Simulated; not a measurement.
# Cr2Sm2O8, PBE: a self-consistent calculation at fixed positions

Program: an electronic-structure code (development build), plane waves with its own PAW datasets. The cell is strained, with displaced atoms. It was generated, and needn't be a real material.

## Input

Lengths are in Å, energies in eV and positions fractional. Keys for the starting density, mixing and convergence are left out.

```yaml
crystal:
  lattice:
    - [-3.562396, 3.570868, 3.221026]
    - [3.49913, -3.537463, 3.110693]
    - [3.625199, 3.600266, -3.1829]
  atoms:
    - { symbol: Cr, position: [0.631018, 0.376285, 0.248755] }
    - { symbol: Cr, position: [0.364067, 0.61844, 0.746836] }
    - { symbol: Sm, position: [0.868657, 0.117084, 0.750629] }
    - { symbol: Sm, position: [0.119101, 0.871325, 0.238901] }
    - { symbol: O, position: [0.650245, 0.213643, 0.431297] }
    - { symbol: O, position: [0.210983, 0.284778, 0.570492] }
    - { symbol: O, position: [0.289964, 0.223953, 0.076873] }
    - { symbol: O, position: [0.210679, 0.635351, 0.932086] }
    - { symbol: O, position: [0.360207, 0.80031, 0.57516] }
    - { symbol: O, position: [0.794077, 0.362405, 0.079449] }
    - { symbol: O, position: [0.727459, 0.799824, 0.931789] }
    - { symbol: O, position: [0.792672, 0.724495, 0.427383] }
kpoints:
  mp_grid: { grid: [4, 4, 4], shift: [0.5, 0.5, 0.0] }
magnetization:
  spin_polarized: false
scf:
  occupations: { method: fermi_dirac }
  lower_state_search: "off"
hamiltonian:
  pseudopotentials: { kind: paw }
  xc: pbe
basis:
  ecutwfc: 420
```

## Result

- Free energy: -27785.6128 eV per cell, -2315.4677 eV per atom (its zero depends on the PAW datasets)
- Energy extrapolated to zero smearing: -27784.8530 eV per cell
- Valence electrons: 108
- k-points at the start of the run: 32
- Spin: not polarised

Electrons near each atom are the smooth valence density's integral over a sphere (radii in Å: Cr 1.40, Sm 1.40, O 0.95). The spheres may overlap, only waves up to 11 Å⁻¹ are summed, and the values aren't ionic charges.

| Atom | Electrons |
|---|---|
| Cr 1 | 16.98 |
| Cr 2 | 16.67 |
| Sm 3 | 13.74 |
| Sm 4 | 13.73 |
| O 5 | 5.74 |
| O 6 | 5.81 |
| O 7 | 5.75 |
| O 8 | 5.77 |
| O 9 | 5.73 |
| O 10 | 5.81 |
| O 11 | 5.71 |
| O 12 | 5.76 |

Long-wave Fourier components of the smooth valence density, as its integral over the cell times exp(-iG·r), in electrons:

| h k l | d, Å | Re | Im |
|---|---|---|---|
| 0 0 1 | 5.098 | 0.69 | -0.46 |
| 1 -1 0 | 5.009 | -0.54 | 0.49 |
| 1 0 -1 | 4.780 | -3.52 | 0.05 |
| 1 0 0 | 4.771 | -1.61 | 0.70 |
| 0 1 -1 | 4.720 | 3.25 | -0.41 |
| 0 1 0 | 4.685 | -3.11 | 0.10 |
| 1 -1 1 | 3.585 | -47.2 | -0.72 |
| 1 -1 -1 | 3.561 | 47.8 | -0.28 |
| 1 1 -1 | 3.165 | 2.08 | 1.22 |
| 1 0 -2 | 2.880 | 11.7 | -0.34 |
| 1 0 1 | 2.874 | 12.0 | -0.69 |
| 0 1 -2 | 2.873 | 10.4 | 0.01 |
| 2 -1 0 | 2.863 | 11.6 | -0.26 |
| 2 -1 -1 | 2.859 | -9.24 | 0.10 |

This state isn't known to be the ground state.
